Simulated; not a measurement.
# Ni2Pr2, a composed functional: a self-consistent calculation at fixed positions

Program: an electronic-structure code (development build), plane waves with its own PAW datasets. The cell matches entry 1534001 of the Crystallography Open Database, at 1.015 times its volume per atom.

## Input

Lengths are in Å, energies in eV and positions fractional. Keys for the starting density, mixing and convergence are left out.

```yaml
crystal:
  lattice:
    - [1.9247744, 5.2974382, 0.0]
    - [1.9247744, -5.2974382, 0.0]
    - [0.0, 0.0, -4.39049748]
  atoms:
    - { symbol: Ni, position: [0.0724, 0.9276, 0.25] }
    - { symbol: Ni, position: [0.9276, 0.0724, 0.75] }
    - { symbol: Pr, position: [0.36178, 0.63822, 0.25] }
    - { symbol: Pr, position: [0.63822, 0.36178, 0.75] }
kpoints:
  mp_grid: { grid: [5, 5, 4], shift: [0.0, 0.0, 0.0] }
magnetization:
  spin_polarized: false
scf:
  occupations: { method: cold, width: 0.2016 }
  lower_state_search: "off"
hamiltonian:
  pseudopotentials: { kind: paw }
  xc:
    exchange: { pbe: { weight: 1.0, kappa: 0.954, mu: 0.2145 } }
    correlation: pbesol
basis:
  ecutwfc: 420
```

## Result

- Free energy: -25575.6842 eV per cell, -6393.9210 eV per atom (its zero depends on the PAW datasets)
- Energy extrapolated to zero smearing: -25575.6032 eV per cell
- Valence electrons: 62
- k-points at the start of the run: 27
- Spin: not polarised

Electrons near each atom are the smooth valence density's integral over a sphere (radii in Å: Ni 1.38, Pr 1.40). The spheres may overlap, only waves up to 11 Å⁻¹ are summed, and the values aren't ionic charges.

| Atom | Electrons |
|---|---|
| Ni 1 | 17.57 |
| Ni 2 | 17.57 |
| Pr 3 | 10.45 |
| Pr 4 | 10.45 |

Long-wave Fourier components of the smooth valence density, as its integral over the cell times exp(-iG·r), in electrons:

| h k l | d, Å | Re | Im |
|---|---|---|---|
| 1 -1 0 | 5.297 | 17.0 | 0.00 |
| 0 1 0 | 3.618 | 17.4 | 0.00 |
| 1 0 0 | 3.618 | 17.4 | 0.00 |
| 1 -1 1 | 3.380 | -9.87 | 0.00 |
| 1 -1 -1 | 3.380 | 9.87 | 0.00 |
| 0 1 1 | 2.792 | 19.2 | 0.00 |
| 0 1 -1 | 2.792 | -19.2 | 0.00 |
| 1 0 1 | 2.792 | -19.2 | 0.00 |
| 1 0 -1 | 2.792 | 19.2 | 0.00 |
| 2 -2 0 | 2.649 | -15.1 | 0.00 |
| 1 -2 0 | 2.602 | 12.8 | 0.00 |
| 2 -1 0 | 2.602 | 12.8 | 0.00 |
| 2 -2 1 | 2.268 | -24.5 | 0.00 |
| 2 -2 -1 | 2.268 | 24.5 | 0.00 |

This state isn't known to be the ground state.
